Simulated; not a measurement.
# Au4P6, PBE0: a self-consistent calculation at fixed positions

Program: an electronic-structure code (development build), plane waves with its own PAW datasets. The cell is strained, with displaced atoms. It was generated, and needn't be a real material.

## Input

Lengths are in Å, energies in eV and positions fractional. Keys for the starting density, mixing and convergence are left out.

```yaml
crystal:
  lattice:
    - [5.840863, -0.021376, 0.064961]
    - [2.946753, -7.16639, 0.215248]
    - [1.41986, 0.106907, -4.595917]
  atoms:
    - { symbol: Au, position: [0.098101, 0.784366, 0.999791] }
    - { symbol: Au, position: [0.880312, 0.235389, 0.000994] }
    - { symbol: Au, position: [0.496658, 0.482246, 0.511107] }
    - { symbol: Au, position: [0.991913, 0.522736, 0.533444] }
    - { symbol: P, position: [0.705534, 0.013221, 0.518831] }
    - { symbol: P, position: [0.296147, 0.012896, 0.460874] }
    - { symbol: P, position: [0.53259, 0.240305, 0.83929] }
    - { symbol: P, position: [0.233501, 0.246724, 0.176753] }
    - { symbol: P, position: [0.445947, 0.749398, 0.203672] }
    - { symbol: P, position: [0.75349, 0.775642, 0.80431] }
kpoints:
  mp_grid: { grid: [2, 2, 3], shift: [0, 0, 0] }
magnetization:
  spin_polarized: false
scf:
  occupations: { method: fermi_dirac }
hamiltonian:
  pseudopotentials: { kind: paw }
  xc: pbe0
basis:
  ecutwfc: 420
```

## Result

The hybrid ran on the mesh above. Its free energy and density were then corrected to a 4×3×4 mesh, by adding the change that a PBE run showed between the two meshes.

- Free energy: -57135.3834 eV per cell, -5713.5383 eV per atom (its zero depends on the PAW datasets)
- Valence electrons: 106
- k-points at the start of the run: 8
- Spin: not polarised

Electrons near each atom are the smooth valence density's integral over a sphere (radii in Å: Au 1.40, P 1.39). The spheres may overlap, only waves up to 11 Å⁻¹ are summed, and the values aren't ionic charges.

| Atom | Electrons |
|---|---|
| Au 1 | 17.88 |
| Au 2 | 17.91 |
| Au 3 | 17.93 |
| Au 4 | 18.04 |
| P 5 | 4.65 |
| P 6 | 4.64 |
| P 7 | 5.28 |
| P 8 | 5.07 |
| P 9 | 4.80 |
| P 10 | 5.10 |

Long-wave Fourier components of the smooth valence density, as the integral over the cell of the density times exp(-iG·r), in electrons:

| h k l | d, Å | Re | Im |
|---|---|---|---|
| 0 1 0 | 7.149 | -19.9 | -0.50 |
| 1 1 0 | 5.252 | 16.6 | 4.29 |
| 1 0 0 | 5.176 | 16.5 | 1.74 |
| 0 0 1 | 4.607 | -0.67 | 3.62 |
| 1 0 1 | 4.054 | 14.6 | 2.79 |
| 1 1 1 | 3.991 | 14.0 | -4.98 |
| 0 1 -1 | 3.963 | 27.8 | 2.54 |
| 0 1 1 | 3.788 | 26.2 | -4.86 |
| 1 2 0 | 3.668 | -12.6 | -4.67 |
| 1 -1 0 | 3.591 | -11.3 | -5.30 |
| 0 2 0 | 3.575 | -4.06 | 1.89 |
| 1 -1 1 | 3.194 | -7.50 | 0.23 |
| 1 2 1 | 3.103 | -6.72 | 7.98 |
| 1 1 -1 | 3.102 | 22.5 | -0.17 |

This state isn't known to be the ground state.
